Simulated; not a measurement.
# Ag2As4Ce2, PBE: a self-consistent calculation at fixed positions

Program: an electronic-structure code (development build), plane waves with its own PAW datasets. The cell is strained, with displaced atoms. It was generated, and needn't be a real material.

## Input

Lengths are in Å, energies in eV and positions fractional. Keys for the starting density, mixing and convergence are left out.

```yaml
crystal:
  lattice:
    - [3.997114, 0.098594, 0.050683]
    - [0.098594, 3.931275, 0.066003]
    - [0.130833, 0.170381, 10.535795]
  atoms:
    - { symbol: Ag, position: [0.75455, 0.258013, 0.009977] }
    - { symbol: Ag, position: [0.309025, 0.766291, 0.00911] }
    - { symbol: As, position: [0.282597, 0.256679, 0.173393] }
    - { symbol: As, position: [0.798091, 0.796897, 0.848418] }
    - { symbol: Ce, position: [0.189637, 0.284369, 0.747552] }
    - { symbol: Ce, position: [0.736715, 0.687194, 0.256484] }
    - { symbol: As, position: [0.805971, 0.240167, 0.505503] }
    - { symbol: As, position: [0.230394, 0.858933, 0.539855] }
kpoints:
  mp_grid: { grid: [5, 5, 2], shift: [0.0, 0.0, 0.5] }
magnetization:
  spin_polarized: false
scf:
  occupations: { method: fermi_dirac }
  lower_state_search: "off"
hamiltonian:
  pseudopotentials: { kind: paw }
  xc: pbe
basis:
  ecutwfc: 420
```

## Result

- Free energy: -47760.5287 eV per cell, -5970.0661 eV per atom (its zero depends on the PAW datasets)
- Energy extrapolated to zero smearing: -47760.2994 eV per cell
- Valence electrons: 122
- k-points at the start of the run: 25
- Spin: not polarised

Electrons near each atom are the smooth valence density's integral over a sphere (radii in Å: Ag 1.40, As 1.40, Ce 1.40). The spheres may overlap, only waves up to 11 Å⁻¹ are summed, and the values aren't ionic charges.

| Atom | Electrons |
|---|---|
| Ag 1 | 18.41 |
| Ag 2 | 18.39 |
| As 3 | 14.42 |
| As 4 | 14.42 |
| Ce 5 | 9.49 |
| Ce 6 | 9.42 |
| As 7 | 14.15 |
| As 8 | 14.21 |

Long-wave Fourier components of the smooth valence density, as its integral over the cell times exp(-iG·r), in electrons:

| h k l | d, Å | Re | Im |
|---|---|---|---|
| 0 0 1 | 10.529 | 22.5 | 0.87 |
| 0 0 2 | 5.265 | 28.2 | -9.05 |
| 1 0 0 | 3.993 | 3.61 | 0.53 |
| 0 1 0 | 3.926 | 7.79 | -3.55 |
| 1 0 1 | 3.763 | -13.4 | 10.8 |
| 0 1 1 | 3.718 | -14.2 | 9.68 |
| 1 0 -1 | 3.704 | -4.87 | -6.24 |
| 0 1 -1 | 3.641 | 4.15 | -2.29 |
| 0 0 3 | 3.510 | -12.3 | 8.17 |
| 1 0 2 | 3.218 | -23.6 | 8.14 |
| 0 1 2 | 3.197 | -6.19 | -0.49 |
| 1 0 -2 | 3.145 | 21.4 | -0.47 |
| 0 1 -2 | 3.100 | 24.4 | -0.17 |
| 1 1 0 | 2.871 | 15.3 | -9.33 |

This state isn't known to be the ground state.
